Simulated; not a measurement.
# PIrF6, a composed functional: a self-consistent calculation at fixed positions

Program: an electronic-structure code (development build), plane waves with its own PAW datasets. The cell is a known structure type with other elements put in, at an estimated volume. It was generated, and needn't be a real material.

## Input

Lengths are in Å, energies in eV and positions fractional. Keys for the starting density, mixing and convergence are left out.

```yaml
crystal:
  lattice:
    - [2.625024, 4.546674, 0.0]
    - [-2.625024, 4.546674, 0.0]
    - [-2.625024, 1.515555, 4.711214]
  atoms:
    - { symbol: P, position: [0.5, 0.0, 0.5] }
    - { symbol: Ir, position: [0.0, 0.0, 0.0] }
    - { symbol: F, position: [0.238, 0.1248, 0.7609] }
    - { symbol: F, position: [0.6372, 0.4771, 0.7609] }
    - { symbol: F, position: [0.8857, 0.8763, 0.7609] }
    - { symbol: F, position: [0.762, 0.8752, 0.2391] }
    - { symbol: F, position: [0.3628, 0.5229, 0.2391] }
    - { symbol: F, position: [0.1143, 0.1237, 0.2391] }
kpoints:
  mp_grid: { grid: [4, 5, 4], shift: [0.0, 0.0, 0.5] }
magnetization:
  spin_polarized: false
scf:
  occupations: { method: fermi_dirac }
  lower_state_search: "off"
hamiltonian:
  pseudopotentials: { kind: paw }
  xc: { exchange: r2scan, correlation: pbe }
basis:
  ecutwfc: 500
```

## Result

- Free energy: -17558.8890 eV per cell, -2194.8611 eV per atom (its zero depends on the PAW datasets)
- Energy extrapolated to zero smearing: -17558.8888 eV per cell
- Valence electrons: 64
- k-points at the start of the run: 40
- Spin: not polarised

Electrons near each atom are the smooth valence density's integral over a sphere (radii in Å: P 1.39, Ir 1.40, F 0.96). The spheres may overlap, only waves up to 11 Å⁻¹ are summed, and the values aren't ionic charges.

| Atom | Electrons |
|---|---|
| P 1 | 3.85 |
| Ir 2 | 16.57 |
| F 3 | 6.75 |
| F 4 | 6.75 |
| F 5 | 6.75 |
| F 6 | 6.75 |
| F 7 | 6.75 |
| F 8 | 6.75 |

Long-wave Fourier components of the smooth valence density, as its integral over the cell times exp(-iG·r), in electrons:

| h k l | d, Å | Re | Im |
|---|---|---|---|
| 0 0 1 | 4.711 | 13.0 | 0.00 |
| 0 1 1 | 4.328 | 12.3 | 0.00 |
| 1 0 0 | 4.328 | 12.3 | 0.00 |
| 1 1 0 | 4.328 | 12.3 | 0.00 |
| 1 1 1 | 3.824 | 19.1 | 0.00 |
| 0 1 0 | 3.824 | 19.1 | 0.00 |
| 1 0 -1 | 3.824 | 19.1 | 0.00 |
| 0 1 2 | 2.790 | 6.04 | 0.00 |
| 1 0 1 | 2.790 | 6.04 | 0.00 |
| 1 1 -1 | 2.790 | 6.04 | 0.00 |
| 2 1 0 | 2.625 | -4.45 | 0.00 |
| 1 2 1 | 2.625 | -4.45 | 0.00 |
| 1 -1 -1 | 2.625 | -4.45 | 0.00 |
| 1 1 2 | 2.401 | 5.81 | 0.00 |

This state isn't known to be the ground state.
